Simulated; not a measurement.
# W2In2Si2, a composed functional: a self-consistent calculation at fixed positions

Program: an electronic-structure code (development build), plane waves with its own PAW datasets. The cell is a known structure type with other elements put in, at an estimated volume. It was generated, and needn't be a real material.

## Input

Lengths are in Å, energies in eV and positions fractional. Keys for the starting density, mixing and convergence are left out.

```yaml
crystal:
  lattice:
    - [3.675092, 0.0, 0.0]
    - [1.837546, -7.981239, 0.0]
    - [0.0, 0.0, -3.560762]
  atoms:
    - { symbol: W, position: [0.91002, 0.17996, 0.75] }
    - { symbol: W, position: [0.08998, 0.82004, 0.25] }
    - { symbol: In, position: [0.30058, 0.39884, 0.25] }
    - { symbol: In, position: [0.69942, 0.60116, 0.75] }
    - { symbol: Si, position: [0.4645, 0.071, 0.25] }
    - { symbol: Si, position: [0.5355, 0.929, 0.75] }
kpoints:
  mp_grid: { grid: [3, 1, 3], shift: [0, 0, 0] }
magnetization:
  spin_polarized: false
scf:
  occupations: { method: cold, width: 0.1256 }
hamiltonian:
  pseudopotentials: { kind: paw }
  xc:
    exchange: pbe
    correlation: pbe
    exx: { coeff: 0.142, omega: 0.118 }
basis:
  ecutwfc: 420
```

## Result

The hybrid ran on the mesh above. Its free energy and density were then corrected to a 5×3×5 mesh, by adding the change that a PBE run showed between the two meshes.

- Free energy: -33238.7943 eV per cell, -5539.7991 eV per atom (its zero depends on the PAW datasets)
- Valence electrons: 62
- k-points at the start of the run: 4
- Spin: not polarised

Electrons near each atom are the smooth valence density's integral over a sphere (radii in Å: W 1.40, In 1.40, Si 1.40). The spheres may overlap, only waves up to 11 Å⁻¹ are summed, and the values aren't ionic charges.

| Atom | Electrons |
|---|---|
| W 1 | 12.31 |
| W 2 | 12.31 |
| In 3 | 11.56 |
| In 4 | 11.56 |
| Si 5 | 4.23 |
| Si 6 | 4.23 |

Long-wave Fourier components of the smooth valence density, as its integral over the cell times exp(-iG·r), in electrons:

| h k l | d, Å | Re | Im |
|---|---|---|---|
| 0 1 0 | 7.981 | -2.26 | 0.00 |
| 0 2 0 | 3.991 | -4.12 | 0.00 |
| 1 0 0 | 3.581 | 6.15 | 0.00 |
| 1 1 0 | 3.581 | 6.14 | 0.00 |
| 0 1 1 | 3.252 | 3.70 | 0.00 |
| 0 1 -1 | 3.252 | -3.70 | 0.00 |
| 1 2 0 | 3.024 | 8.79 | 0.00 |
| 1 -1 0 | 3.024 | 8.79 | 0.00 |
| 0 3 0 | 2.660 | -7.28 | 0.00 |
| 0 2 1 | 2.657 | 21.4 | 0.00 |
| 0 2 -1 | 2.657 | -21.4 | 0.00 |
| 1 0 1 | 2.525 | -18.5 | 0.00 |
| 1 0 -1 | 2.525 | 18.5 | 0.00 |
| 1 1 1 | 2.525 | 18.5 | 0.00 |

This state isn't known to be the ground state.
